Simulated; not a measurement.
# Nb2Br10, r2SCAN: a self-consistent calculation at fixed positions

Program: an electronic-structure code (development build), plane waves with its own PAW datasets. The cell matches entry 8102968 of the Crystallography Open Database, at 1.008 times its volume per atom.

## Input

Lengths are in Å, energies in eV and positions fractional. Keys for the starting density, mixing and convergence are left out.

```yaml
crystal:
  lattice:
    - [6.478035, 0.0, 0.0]
    - [-3.107951, 6.327347, 0.0]
    - [-0.149265, -3.530589, 8.936077]
  atoms:
    - { symbol: Nb, position: [0.89344, 0.77745, 0.27635] }
    - { symbol: Nb, position: [0.10656, 0.22255, 0.72365] }
    - { symbol: Br, position: [0.2479, 0.18731, 0.45515] }
    - { symbol: Br, position: [0.7521, 0.81269, 0.54485] }
    - { symbol: Br, position: [0.12329, 0.61827, 0.35255] }
    - { symbol: Br, position: [0.87671, 0.38173, 0.64745] }
    - { symbol: Br, position: [0.69257, 0.99432, 0.25183] }
    - { symbol: Br, position: [0.30743, 0.00568, 0.74817] }
    - { symbol: Br, position: [0.54584, 0.41557, 0.16637] }
    - { symbol: Br, position: [0.45416, 0.58443, 0.83363] }
    - { symbol: Br, position: [0.07785, 0.81505, 0.06369] }
    - { symbol: Br, position: [0.92215, 0.18495, 0.93631] }
kpoints:
  mp_grid: { grid: [3, 3, 2], shift: [0.0, 0.5, 0.5] }
magnetization:
  spin_polarized: false
scf:
  occupations: { method: fermi_dirac }
  lower_state_search: "off"
hamiltonian:
  pseudopotentials: { kind: paw }
  xc: r2scan
basis:
  ecutwfc: 500
```

## Result

- Free energy: -37068.1224 eV per cell, -3089.0102 eV per atom (its zero depends on the PAW datasets)
- Energy extrapolated to zero smearing: -37068.1222 eV per cell
- Valence electrons: 96
- k-points at the start of the run: 9
- Spin: not polarised

Electrons near each atom are the smooth valence density's integral over a sphere (radii in Å: Nb 1.40, Br 1.40). The spheres may overlap, only waves up to 11 Å⁻¹ are summed, and the values aren't ionic charges.

| Atom | Electrons |
|---|---|
| Nb 1 | 11.24 |
| Nb 2 | 11.24 |
| Br 3 | 6.13 |
| Br 4 | 6.13 |
| Br 5 | 6.11 |
| Br 6 | 6.11 |
| Br 7 | 6.11 |
| Br 8 | 6.11 |
| Br 9 | 6.12 |
| Br 10 | 6.12 |
| Br 11 | 6.12 |
| Br 12 | 6.12 |

Long-wave Fourier components of the smooth valence density, as the integral over the cell of the density times exp(-iG·r), in electrons:

| h k l | d, Å | Re | Im |
|---|---|---|---|
| 0 0 1 | 8.936 | -5.84 | 0.00 |
| 0 1 -1 | 6.038 | -24.0 | 0.00 |
| 0 1 0 | 5.885 | 5.60 | 0.00 |
| 1 0 0 | 5.713 | 19.5 | 0.00 |
| 1 -1 0 | 5.636 | 17.5 | 0.00 |
| 1 0 -1 | 5.279 | -17.7 | 0.00 |
| 1 -1 1 | 5.177 | -17.0 | 0.00 |
| 0 0 2 | 4.468 | -19.5 | 0.00 |
| 1 0 1 | 4.452 | 9.39 | 0.00 |
| 1 -1 -1 | 4.441 | 10.9 | 0.00 |
| 0 1 -2 | 4.427 | 4.36 | 0.00 |
| 0 1 1 | 4.250 | 18.9 | 0.00 |
| 1 0 -2 | 3.888 | -7.73 | 0.00 |
| 1 -1 2 | 3.829 | -9.72 | 0.00 |

This state isn't known to be the ground state.
